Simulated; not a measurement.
# Mo4Rh12, r2SCAN: a self-consistent calculation at fixed positions

Program: an electronic-structure code (development build), plane waves with its own PAW datasets. The cell is a slab in vacuum. It was generated, and needn't be a real material.

## Input

Lengths are in Å, energies in eV and positions fractional. Keys for the starting density, mixing and convergence are left out.

```yaml
crystal:
  lattice:
    - [5.5923, 0.0, 0.0]
    - [2.650422, -4.750865, 0.0]
    - [0.0, 0.0, 21.230645]
  atoms:
    - { symbol: Mo, position: [0.325698, 0.351575, 0.050995] }
    - { symbol: Mo, position: [0.321315, 0.353752, 0.259381] }
    - { symbol: Mo, position: [0.700261, 0.678701, 0.154351] }
    - { symbol: Mo, position: [0.670803, 0.653759, 0.371608] }
    - { symbol: Rh, position: [0.83406, 0.814363, 0.042127] }
    - { symbol: Rh, position: [0.782062, 0.836185, 0.262739] }
    - { symbol: Rh, position: [0.630434, 0.195729, 0.160046] }
    - { symbol: Rh, position: [0.696264, 0.128394, 0.369227] }
    - { symbol: Rh, position: [0.840492, 0.326875, 0.058706] }
    - { symbol: Rh, position: [0.800434, 0.381584, 0.259498] }
    - { symbol: Rh, position: [0.158816, 0.182675, 0.168779] }
    - { symbol: Rh, position: [0.171721, 0.158648, 0.370814] }
    - { symbol: Rh, position: [0.36303, 0.82607, 0.056538] }
    - { symbol: Rh, position: [0.360005, 0.823553, 0.254855] }
    - { symbol: Rh, position: [0.171544, 0.645115, 0.160907] }
    - { symbol: Rh, position: [0.147171, 0.689231, 0.3691] }
kpoints:
  mp_grid: { grid: [4, 4, 1], shift: [0.5, 0.5, 0.0] }
magnetization:
  spin_polarized: false
scf:
  occupations: { method: cold, width: 0.1747 }
  lower_state_search: "off"
hamiltonian:
  pseudopotentials: { kind: paw }
  xc: r2scan
basis:
  ecutwfc: 500
```

## Result

- Free energy: -96845.0074 eV per cell, -6052.8130 eV per atom (its zero depends on the PAW datasets)
- Energy extrapolated to zero smearing: -96844.9952 eV per cell
- Valence electrons: 260
- k-points at the start of the run: 8
- Spin: not polarised

Electrons near each atom are the smooth valence density's integral over a sphere (radii in Å: Mo 1.40, Rh 1.40). The spheres may overlap, only waves up to 11 Å⁻¹ are summed, and the values aren't ionic charges.

| Atom | Electrons |
|---|---|
| Mo 1 | 12.37 |
| Mo 2 | 12.71 |
| Mo 3 | 12.77 |
| Mo 4 | 12.41 |
| Rh 5 | 16.15 |
| Rh 6 | 16.59 |
| Rh 7 | 16.46 |
| Rh 8 | 16.22 |
| Rh 9 | 16.22 |
| Rh 10 | 16.55 |
| Rh 11 | 16.54 |
| Rh 12 | 16.12 |
| Rh 13 | 16.21 |
| Rh 14 | 16.58 |
| Rh 15 | 16.53 |
| Rh 16 | 16.19 |

Long-wave Fourier components of the smooth valence density, as the integral over the cell of the density times exp(-iG·r), in electrons:

| h k l | d, Å | Re | Im |
|---|---|---|---|
| 0 0 1 | 21.231 | 47.1 | -186 |
| 0 0 2 | 10.615 | -43.8 | -24.3 |
| 0 0 3 | 7.077 | 29.4 | -34.1 |
| 0 0 4 | 5.308 | -20.5 | -28.4 |
| 1 0 0 | 4.884 | 0.69 | 5.81 |
| 1 0 1 | 4.759 | 0.21 | 3.67 |
| 1 0 -1 | 4.759 | -5.57 | 1.05 |
| 1 1 0 | 4.755 | -6.02 | -2.07 |
| 0 1 0 | 4.751 | -1.22 | 5.55 |
| 1 1 1 | 4.640 | -5.64 | 2.37 |
| 1 1 -1 | 4.640 | -1.12 | -6.25 |
| 0 1 1 | 4.636 | -4.43 | 4.08 |
| 0 1 -1 | 4.636 | -8.43 | 0.46 |
| 1 0 2 | 4.437 | 3.24 | 5.27 |

This state isn't known to be the ground state.
